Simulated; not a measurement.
# Ge4Zr2, PBE with spin-orbit coupling: a self-consistent calculation at fixed positions

Program: an electronic-structure code (development build), plane waves with its own PAW datasets. The cell is a known structure type with other elements put in, then strained and with its atoms displaced. It was generated, and needn't be a real material.

## Input

Lengths are in Å, energies in eV and positions fractional. Keys for the starting density, mixing and convergence are left out.

```yaml
crystal:
  lattice:
    - [5.396875, -0.114138, 0.039448]
    - [-0.128444, 6.038856, -0.115508]
    - [0.021325, -0.055488, 2.870381]
  atoms:
    - { symbol: Ge, position: [0.180311, 0.366946, 0.021044] }
    - { symbol: Ge, position: [0.814948, 0.637774, 0.981146] }
    - { symbol: Ge, position: [0.688267, 0.138921, 0.481223] }
    - { symbol: Ge, position: [0.320724, 0.865763, 0.508057] }
    - { symbol: Zr, position: [0.00981, 0.005533, 0.0008] }
    - { symbol: Zr, position: [0.486826, 0.50088, 0.499707] }
kpoints:
  mp_grid: { grid: [4, 3, 6], shift: [0.5, 0.5, 0.5] }
magnetization:
  noncollinear: true
  spin_orbit: true
scf:
  occupations: { method: fermi_dirac }
hamiltonian:
  pseudopotentials: { kind: paw_fr }
  xc: pbe
basis:
  ecutwfc: 420
```

## Result

- Free energy: -25540.4989 eV per cell, -4256.7498 eV per atom (its zero depends on the PAW datasets)
- Energy extrapolated to zero smearing: -25540.4341 eV per cell
- Valence electrons: 80
- k-points at the start of the run: 36
- Spin: spinor wavefunctions, with every site's spin moment under 0.01 μB

Electrons near each atom are the smooth valence density's integral over a sphere (radii in Å: Ge 1.40, Zr 1.40). The spheres may overlap, only waves up to 11 Å⁻¹ are summed, and the values aren't ionic charges.

| Atom | Electrons |
|---|---|
| Ge 1 | 13.66 |
| Ge 2 | 13.41 |
| Ge 3 | 13.40 |
| Ge 4 | 13.48 |
| Zr 5 | 11.11 |
| Zr 6 | 11.14 |

Long-wave Fourier components of the smooth valence density, as its integral over the cell times exp(-iG·r), in electrons:

| h k l | d, Å | Re | Im |
|---|---|---|---|
| 0 1 0 | 6.032 | -0.15 | -0.29 |
| 1 0 0 | 5.393 | 0.17 | -0.94 |
| 1 -1 0 | 4.107 | 4.06 | 1.08 |
| 1 1 0 | 3.939 | 4.06 | -0.56 |
| 0 2 0 | 3.016 | 6.83 | -0.32 |
| 0 0 1 | 2.869 | -0.06 | -0.81 |
| 2 0 0 | 2.696 | -13.9 | 0.56 |
| 1 -2 0 | 2.680 | -32.7 | -1.25 |
| 0 1 -1 | 2.630 | -10.3 | 0.38 |
| 1 2 0 | 2.586 | 32.0 | -2.22 |
| 0 1 1 | 2.553 | -15.9 | -0.18 |
| 1 0 1 | 2.547 | 23.1 | 0.16 |
| 1 0 -1 | 2.518 | 24.1 | -0.04 |
| 2 -1 0 | 2.501 | 19.3 | -0.54 |

This state isn't known to be the ground state.
